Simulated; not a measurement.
# ZrPd3, PBE: a self-consistent calculation at fixed positions

Program: an electronic-structure code (development build), plane waves with its own PAW datasets. The cell is disordered. It was generated, and needn't be a real material.

## Input

Lengths are in Å, energies in eV and positions fractional. Keys for the starting density, mixing and convergence are left out.

```yaml
crystal:
  lattice:
    - [4.081333, -0.249508, 0.478464]
    - [-0.23201, 4.569244, -0.778993]
    - [0.824029, -0.472545, 3.803564]
  atoms:
    - { symbol: Zr, position: [0.33019, 0.032991, 0.075571] }
    - { symbol: Pd, position: [0.134994, 0.457154, 0.868191] }
    - { symbol: Pd, position: [0.721411, 0.264655, 0.516519] }
    - { symbol: Pd, position: [0.924945, 0.798358, 0.616692] }
kpoints:
  mp_grid: { grid: [5, 4, 5], shift: [0.0, 0.0, 0.0] }
magnetization:
  spin_polarized: false
scf:
  occupations: { method: gaussian, width: 0.023 }
  lower_state_search: "off"
hamiltonian:
  pseudopotentials: { kind: paw }
  xc: pbe
basis:
  ecutwfc: 420
```

## Result

- Free energy: -25102.5699 eV per cell, -6275.6425 eV per atom (its zero depends on the PAW datasets)
- Energy extrapolated to zero smearing: -25102.5694 eV per cell
- Valence electrons: 66
- k-points at the start of the run: 51
- Spin: not polarised

Electrons near each atom are the smooth valence density's integral over a sphere (radii in Å: Zr 1.40, Pd 1.40). The spheres may overlap, only waves up to 11 Å⁻¹ are summed, and the values aren't ionic charges.

| Atom | Electrons |
|---|---|
| Zr 1 | 10.22 |
| Pd 2 | 17.67 |
| Pd 3 | 17.76 |
| Pd 4 | 17.63 |

Long-wave Fourier components of the smooth valence density, as the integral over the cell of the density times exp(-iG·r), in electrons:

| h k l | d, Å | Re | Im |
|---|---|---|---|
| 0 1 0 | 4.436 | -2.86 | -6.21 |
| 1 0 0 | 3.886 | 15.2 | 2.82 |
| 0 0 1 | 3.569 | -7.67 | 16.6 |
| 0 1 -1 | 3.233 | 0.65 | 9.30 |
| 1 0 1 | 3.154 | -3.77 | -12.7 |
| 1 -1 0 | 2.977 | -9.74 | -6.48 |
| 1 -1 1 | 2.969 | -4.23 | 12.5 |
| 1 1 0 | 2.872 | -3.64 | 14.0 |
| 0 1 1 | 2.477 | -7.39 | -6.89 |
| 1 0 -1 | 2.300 | -1.77 | -29.8 |
| 1 1 1 | 2.299 | -26.2 | -11.1 |
| 0 2 0 | 2.218 | -4.54 | 9.20 |
| 1 1 -1 | 2.180 | -3.83 | -2.10 |
| 0 2 -1 | 2.159 | 28.0 | -1.75 |

This state isn't known to be the ground state.
